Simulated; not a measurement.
# K2SiF6, PBE: a self-consistent calculation at fixed positions

Program: an electronic-structure code (development build), plane waves with its own PAW datasets. The cell is strained, with displaced atoms. It was generated, and needn't be a real material.

## Input

Lengths are in Å, energies in eV and positions fractional. Keys for the starting density, mixing and convergence are left out.

```yaml
crystal:
  lattice:
    - [0.01644, 4.08291, 3.928683]
    - [4.08049, -0.016223, 3.961346]
    - [4.07176, 4.106843, -0.007493]
  atoms:
    - { symbol: K, position: [0.244671, 0.262792, 0.243273] }
    - { symbol: K, position: [0.773302, 0.717769, 0.745884] }
    - { symbol: Si, position: [0.998536, 0.980631, 0.004707] }
    - { symbol: F, position: [0.789891, 0.205273, 0.20041] }
    - { symbol: F, position: [0.206411, 0.815672, 0.189927] }
    - { symbol: F, position: [0.213237, 0.797119, 0.76902] }
    - { symbol: F, position: [0.789679, 0.221172, 0.811507] }
    - { symbol: F, position: [0.258726, 0.192503, 0.7868] }
    - { symbol: F, position: [0.784418, 0.80473, 0.213868] }
kpoints:
  mp_grid: { grid: [4, 4, 4], shift: [0.0, 0.5, 0.5] }
magnetization:
  spin_polarized: false
scf:
  occupations: { method: fermi_dirac }
  lower_state_search: "off"
hamiltonian:
  pseudopotentials: { kind: paw }
  xc: pbe
basis:
  ecutwfc: 420
```

## Result

- Free energy: -8572.2116 eV per cell, -952.4680 eV per atom (its zero depends on the PAW datasets)
- Energy extrapolated to zero smearing: -8572.2116 eV per cell
- Valence electrons: 64
- k-points at the start of the run: 32
- Spin: not polarised

Electrons near each atom are the smooth valence density's integral over a sphere (radii in Å: K 1.40, Si 1.40, F 0.96). The spheres may overlap, only waves up to 11 Å⁻¹ are summed, and the values aren't ionic charges.

| Atom | Electrons |
|---|---|
| K 1 | 7.82 |
| K 2 | 7.83 |
| Si 3 | 8.62 |
| F 4 | 6.81 |
| F 5 | 6.84 |
| F 6 | 6.78 |
| F 7 | 6.82 |
| F 8 | 6.74 |
| F 9 | 6.88 |

Long-wave Fourier components of the smooth valence density, as its integral over the cell times exp(-iG·r), in electrons:

| h k l | d, Å | Re | Im |
|---|---|---|---|
| 0 1 0 | 4.686 | 11.9 | -0.44 |
| 0 0 1 | 4.671 | 12.5 | 0.24 |
| 1 1 1 | 4.660 | 12.8 | -0.46 |
| 1 0 0 | 4.635 | 10.5 | -0.21 |
| 1 0 1 | 4.103 | 3.80 | -0.46 |
| 0 1 1 | 4.068 | 3.02 | -3.40 |
| 1 1 0 | 3.949 | 2.65 | 0.09 |
| 1 1 2 | 2.892 | 3.80 | -1.42 |
| 1 -1 0 | 2.886 | 2.11 | -3.83 |
| 0 1 -1 | 2.859 | 3.69 | 0.11 |
| 1 2 1 | 2.842 | 2.46 | -0.81 |
| 2 1 1 | 2.831 | 2.34 | 4.18 |
| 1 0 -1 | 2.824 | 1.22 | 1.75 |
| 1 -1 1 | 2.470 | 2.15 | -1.61 |

This state isn't known to be the ground state.
